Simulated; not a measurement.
# O12Li14Sb2, r2SCAN: a self-consistent calculation at fixed positions

Program: an electronic-structure code (development build), plane waves with its own PAW datasets. The cell is a slab in vacuum. It was generated, and needn't be a real material.

## Input

Lengths are in Å, energies in eV and positions fractional. Keys for the starting density, mixing and convergence are left out.

```yaml
crystal:
  lattice:
    - [5.424646, 0.0, 0.0]
    - [-2.571043, 5.342497, 0.0]
    - [0.0, 0.0, 25.41142581]
  atoms:
    - { symbol: O, position: [0.83767, 0.23461, 0.3344952] }
    - { symbol: O, position: [0.159801, 0.90462, 0.52043637] }
    - { symbol: O, position: [0.671864, 0.074977, 0.45684838] }
    - { symbol: O, position: [0.951155, 0.746652, 0.64368769] }
    - { symbol: O, position: [0.198141, 0.094435, 0.41111767] }
    - { symbol: O, position: [0.599246, 0.839967, 0.58480634] }
    - { symbol: Li, position: [0.162822, 0.281943, 0.35196722] }
    - { symbol: Li, position: [0.532338, 0.01125, 0.52366329] }
    - { symbol: Li, position: [0.567437, 0.205349, 0.39451435] }
    - { symbol: Li, position: [0.925037, 0.912105, 0.5844358] }
    - { symbol: Li, position: [0.00365, 0.109701, 0.47553918] }
    - { symbol: Li, position: [0.39601, 0.81671, 0.64784956] }
    - { symbol: O, position: [0.806906, 0.598001, 0.42888907] }
    - { symbol: O, position: [0.197236, 0.364896, 0.61036489] }
    - { symbol: O, position: [0.239273, 0.522472, 0.48911762] }
    - { symbol: O, position: [0.516409, 0.193035, 0.6655048] }
    - { symbol: O, position: [0.364772, 0.690268, 0.37300725] }
    - { symbol: O, position: [0.693168, 0.405291, 0.55599388] }
    - { symbol: Li, position: [0.017484, 0.604718, 0.36734766] }
    - { symbol: Li, position: [0.318011, 0.319409, 0.53474035] }
    - { symbol: Li, position: [0.821678, 0.430789, 0.48557496] }
    - { symbol: Li, position: [0.196858, 0.154409, 0.66261815] }
    - { symbol: Li, position: [0.431641, 0.542292, 0.43525703] }
    - { symbol: Li, position: [0.807964, 0.263653, 0.60770155] }
    - { symbol: Li, position: [0.824414, 0.920944, 0.39157781] }
    - { symbol: Li, position: [0.189116, 0.698353, 0.56078151] }
    - { symbol: Sb, position: [0.249523, 0.779995, 0.45256299] }
    - { symbol: Sb, position: [0.637386, 0.5571, 0.62432451] }
kpoints:
  mp_grid: { grid: [4, 4, 1], shift: [0.0, 0.5, 0.0] }
magnetization:
  spin_polarized: false
scf:
  occupations: { method: cold, width: 0.1427 }
  lower_state_search: "off"
hamiltonian:
  pseudopotentials: { kind: paw }
  xc: r2scan
efield:
  axis: 3
  dipole_correction: true
basis:
  ecutwfc: 500
```

## Result

- Free energy: -22702.2328 eV per cell, -810.7940 eV per atom (its zero depends on the PAW datasets)
- Energy extrapolated to zero smearing: -22702.2441 eV per cell
- Valence electrons: 144
- k-points at the start of the run: 8
- Spin: not polarised

Electrons near each atom are the smooth valence density's integral over a sphere (radii in Å: O 0.95, Li 1.40, Sb 1.40). The spheres may overlap, only waves up to 11 Å⁻¹ are summed, and the values aren't ionic charges.

| Atom | Electrons |
|---|---|
| O 1 | 5.51 |
| O 2 | 5.82 |
| O 3 | 5.72 |
| O 4 | 5.97 |
| O 5 | 5.69 |
| O 6 | 5.80 |
| Li 7 | 3.76 |
| Li 8 | 4.21 |
| Li 9 | 3.57 |
| Li 10 | 4.79 |
| Li 11 | 3.76 |
| Li 12 | 3.15 |
| O 13 | 5.70 |
| O 14 | 5.67 |
| O 15 | 5.95 |
| O 16 | 5.64 |
| O 17 | 5.59 |
| O 18 | 5.75 |
| Li 19 | 3.94 |
| Li 20 | 3.58 |
| Li 21 | 4.14 |
| Li 22 | 4.32 |
| Li 23 | 4.73 |
| Li 24 | 3.91 |
| Li 25 | 3.26 |
| Li 26 | 4.08 |
| Sb 27 | 13.84 |
| Sb 28 | 14.29 |

Long-wave Fourier components of the smooth valence density, as its integral over the cell times exp(-iG·r), in electrons:

| h k l | d, Å | Re | Im |
|---|---|---|---|
| 0 0 1 | 25.411 | -116 | 8.64 |
| 0 0 2 | 12.706 | 51.2 | -8.64 |
| 0 0 3 | 8.470 | 8.51 | -1.42 |
| 0 0 4 | 6.353 | -32.4 | 14.9 |
| 0 1 0 | 5.343 | -7.30 | 9.64 |
| 0 1 1 | 5.228 | 3.82 | -17.1 |
| 0 1 -1 | 5.228 | 6.71 | -5.60 |
| 0 0 5 | 5.082 | 21.2 | -22.9 |
| 0 1 2 | 4.925 | 0.25 | 22.9 |
| 0 1 -2 | 4.925 | -0.08 | 3.28 |
| 1 0 0 | 4.888 | -5.79 | -4.13 |
| 1 0 1 | 4.800 | -2.94 | -3.35 |
| 1 0 -1 | 4.800 | 11.2 | 15.8 |
| 1 -1 0 | 4.785 | -7.72 | -8.06 |

This state isn't known to be the ground state.
